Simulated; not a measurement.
# O2S2La2Cu2, r2SCAN: a self-consistent calculation at fixed positions

Program: an electronic-structure code (development build), plane waves with its own PAW datasets. The cell is a slab in vacuum. It was generated, and needn't be a real material.

## Input

Lengths are in Å, energies in eV and positions fractional. Keys for the starting density, mixing and convergence are left out.

```yaml
crystal:
  lattice:
    - [9.158845, 0.0, 0.0]
    - [1.650979, 5.246433, 0.0]
    - [0.0, 0.0, 14.932929]
  atoms:
    - { symbol: O, position: [0.925643, 0.412757, 0.128457] }
    - { symbol: O, position: [0.923969, 0.929659, 0.129709] }
    - { symbol: S, position: [0.570131, 0.837713, 0.160144] }
    - { symbol: S, position: [0.271838, 0.486728, 0.105642] }
    - { symbol: La, position: [0.111218, 0.074046, 0.07004] }
    - { symbol: La, position: [0.843294, 0.703776, 0.01702] }
    - { symbol: Cu, position: [0.47834, 0.646224, 0.04111], spin: 1.0 }
    - { symbol: Cu, position: [0.478434, 0.143545, 0.041492], spin: 1.0 }
kpoints:
  mp_grid: { grid: [2, 4, 1], shift: [0.5, 0.5, 0.0] }
magnetization:
  spin_polarized: true
scf:
  occupations: { method: cold, width: 0.1467 }
hamiltonian:
  pseudopotentials: { kind: paw }
  xc: r2scan
basis:
  ecutwfc: 500
```

## Result

- Free energy: -28740.8194 eV per cell, -3592.6024 eV per atom (its zero depends on the PAW datasets)
- Energy extrapolated to zero smearing: -28740.8273 eV per cell
- Valence electrons: 84
- k-points at the start of the run: 4
- Spin: collinear
- Total spin moment of the cell: about 0.1 μB

Electrons near each atom are the smooth valence density's integral over a sphere (radii in Å: O 0.95, S 1.32, La 1.40, Cu 1.40). The spheres may overlap, only waves up to 11 Å⁻¹ are summed, and the values aren't ionic charges. The spin moments are the program's own, from other spheres that don't overlap.

| Atom | Electrons | Spin moment, μB |
|---|---|---|
| O 1 | 5.55 | 0.07 |
| O 2 | 5.53 | 0.08 |
| S 3 | 5.09 | 0.02 |
| S 4 | 5.19 | 0.01 |
| La 5 | 8.23 | 0.00 |
| La 6 | 8.22 | -0.01 |
| Cu 7 | 18.28 | 0.01 |
| Cu 8 | 18.27 | 0.01 |

Long-wave Fourier components of the smooth valence density, as its integral over the cell times exp(-iG·r), in electrons:

| h k l | d, Å | Re | Im |
|---|---|---|---|
| 0 0 1 | 14.933 | 71.8 | -32.9 |
| 1 0 0 | 8.736 | -19.3 | -0.83 |
| 1 0 1 | 7.541 | -19.8 | 0.62 |
| 1 0 -1 | 7.541 | -19.5 | -4.30 |
| 0 0 2 | 7.466 | 44.0 | -48.9 |
| 1 0 2 | 5.676 | -23.2 | 2.34 |
| 1 0 -2 | 5.676 | -18.7 | -9.20 |
| 0 1 0 | 5.246 | 2.57 | 7.03 |
| 1 1 0 | 5.246 | -7.58 | -2.79 |
| 0 0 3 | 4.978 | 18.1 | -45.5 |
| 0 1 1 | 4.950 | 3.70 | 3.60 |
| 0 1 -1 | 4.950 | -0.32 | 7.44 |
| 1 1 1 | 4.950 | -7.99 | 0.38 |
| 1 1 -1 | 4.950 | -4.04 | -4.18 |

This state isn't known to be the ground state.
